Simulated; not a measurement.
# Dy4S8Rb2Cu2, LDA: a self-consistent calculation at fixed positions

Program: an electronic-structure code (development build), plane waves with its own PAW datasets. The cell is a slab in vacuum. It was generated, and needn't be a real material.

## Input

Lengths are in Å, energies in eV and positions fractional. Keys for the starting density, mixing and convergence are left out.

```yaml
crystal:
  lattice:
    - [14.18835, 0.0, 0.0]
    - [0.0581, -7.22048, 0.0]
    - [0.0, 0.0, 12.478139]
  atoms:
    - { symbol: Dy, position: [0.940866, 0.284348, 0.047927] }
    - { symbol: Dy, position: [0.437272, 0.79329, 0.132151] }
    - { symbol: Dy, position: [0.067649, 0.792873, 0.131326] }
    - { symbol: Dy, position: [0.559514, 0.295776, 0.043991] }
    - { symbol: S, position: [0.006907, 0.128865, 0.249515] }
    - { symbol: S, position: [0.504499, 0.124852, 0.247447] }
    - { symbol: Rb, position: [0.75635, 0.918749, 0.292507] }
    - { symbol: Rb, position: [0.25431, 0.32524, 0.215365] }
    - { symbol: S, position: [0.754059, 0.175275, 0.07436] }
    - { symbol: S, position: [0.253714, 0.925557, 0.116242] }
    - { symbol: S, position: [0.39622, 0.483987, 0.009929] }
    - { symbol: S, position: [0.893725, 0.601791, 0.173153] }
    - { symbol: S, position: [0.612335, 0.613006, 0.168957] }
    - { symbol: S, position: [0.111749, 0.475157, 0.010533] }
    - { symbol: Cu, position: [0.753613, 0.426107, 0.198675] }
    - { symbol: Cu, position: [0.257255, 0.828795, 0.306555] }
kpoints:
  mp_grid: { grid: [2, 3, 1], shift: [0.5, 0.0, 0.0] }
magnetization:
  spin_polarized: false
scf:
  occupations: { method: fermi_dirac }
  lower_state_search: "off"
hamiltonian:
  pseudopotentials: { kind: paw }
  xc: lda
basis:
  ecutwfc: 420
```

## Result

- Free energy: -67966.6721 eV per cell, -4247.9170 eV per atom (its zero depends on the PAW datasets)
- Energy extrapolated to zero smearing: -67965.0091 eV per cell
- Valence electrons: 184
- k-points at the start of the run: 3
- Spin: not polarised

Electrons near each atom are the smooth valence density's integral over a sphere (radii in Å: Dy 1.40, S 1.32, Rb 1.40, Cu 1.40). The spheres may overlap, only waves up to 11 Å⁻¹ are summed, and the values aren't ionic charges.

| Atom | Electrons |
|---|---|
| Dy 1 | 17.77 |
| Dy 2 | 17.77 |
| Dy 3 | 17.74 |
| Dy 4 | 17.77 |
| S 5 | 5.06 |
| S 6 | 5.06 |
| Rb 7 | 7.44 |
| Rb 8 | 7.45 |
| S 9 | 5.21 |
| S 10 | 5.17 |
| S 11 | 5.16 |
| S 12 | 5.18 |
| S 13 | 5.17 |
| S 14 | 5.11 |
| Cu 15 | 18.31 |
| Cu 16 | 18.05 |

Long-wave Fourier components of the smooth valence density, as its integral over the cell times exp(-iG·r), in electrons:

| h k l | d, Å | Re | Im |
|---|---|---|---|
| 1 0 0 | 14.188 | -0.58 | -1.41 |
| 0 0 1 | 12.478 | 88.7 | -120 |
| 1 0 1 | 9.370 | -2.35 | 8.38 |
| 1 0 -1 | 9.370 | 2.02 | 8.46 |
| 0 1 0 | 7.221 | -8.36 | -0.24 |
| 2 0 0 | 7.094 | 4.32 | 2.19 |
| 1 1 0 | 6.456 | 41.4 | -24.2 |
| 1 -1 0 | 6.414 | -40.6 | -20.7 |
| 0 1 1 | 6.250 | -4.41 | -24.2 |
| 0 1 -1 | 6.250 | -37.7 | -16.4 |
| 0 0 2 | 6.239 | -16.4 | -71.8 |
| 2 0 1 | 6.167 | 38.0 | 14.6 |
| 2 0 -1 | 6.167 | 33.1 | -16.4 |
| 1 1 1 | 5.734 | -3.70 | -30.9 |

This state isn't known to be the ground state.
